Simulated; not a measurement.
# O2CoLi, PBE: a self-consistent calculation at fixed positions

Program: an electronic-structure code (development build), plane waves with its own PAW datasets. The cell is strained, with displaced atoms. It was generated, and needn't be a real material.

## Input

Lengths are in Å, energies in eV and positions fractional. Keys for the starting density, mixing and convergence are left out.

```yaml
crystal:
  lattice:
    - [1.381948, 2.42953, -0.030698]
    - [-1.386606, 2.432219, -0.032698]
    - [0.004881, -1.681491, 4.748717]
  atoms:
    - { symbol: O, position: [0.152246, 0.318889, 0.704752] }
    - { symbol: O, position: [0.768208, 0.799786, 0.295716] }
    - { symbol: Co, position: [0.969605, 0.999039, 0.987738] }
    - { symbol: Li, position: [0.48594, 0.480851, 0.486701] }
kpoints:
  mp_grid: { grid: [7, 7, 4], shift: [0.5, 0.0, 0.0] }
magnetization:
  spin_polarized: false
scf:
  occupations: { method: fermi_dirac }
  lower_state_search: "off"
hamiltonian:
  pseudopotentials: { kind: paw }
  xc: pbe
basis:
  ecutwfc: 420
```

## Result

- Free energy: -6464.2980 eV per cell, -1616.0745 eV per atom (its zero depends on the PAW datasets)
- Energy extrapolated to zero smearing: -6464.2593 eV per cell
- Valence electrons: 32
- k-points at the start of the run: 99
- Spin: not polarised

Electrons near each atom are the smooth valence density's integral over a sphere (radii in Å: O 0.95, Co 1.39, Li 1.40). The spheres may overlap, only waves up to 11 Å⁻¹ are summed, and the values aren't ionic charges.

| Atom | Electrons |
|---|---|
| O 1 | 5.61 |
| O 2 | 5.60 |
| Co 3 | 16.68 |
| Li 4 | 5.39 |

Long-wave Fourier components of the smooth valence density, as its integral over the cell times exp(-iG·r), in electrons:

| h k l | d, Å | Re | Im |
|---|---|---|---|
| 0 0 1 | 4.726 | 9.27 | 0.91 |
| 1 1 -1 | 2.406 | 9.06 | 1.10 |
| 0 1 0 | 2.368 | 8.77 | 0.01 |
| 1 0 0 | 2.365 | 11.5 | 2.57 |
| 0 0 2 | 2.363 | 6.27 | 2.00 |
| 0 1 -1 | 2.290 | 6.05 | 1.76 |
| 1 0 -1 | 2.284 | 5.39 | -0.55 |
| 1 1 0 | 2.281 | 5.33 | 3.27 |
| 1 1 -2 | 2.029 | 17.0 | -0.21 |
| 1 0 1 | 1.979 | 15.1 | 3.90 |
| 0 1 1 | 1.979 | 16.2 | -0.98 |
| 0 1 -2 | 1.848 | 10.4 | -2.40 |
| 1 0 -2 | 1.844 | 8.55 | 0.71 |
| 1 1 1 | 1.822 | 10.0 | 1.63 |

This state isn't known to be the ground state.
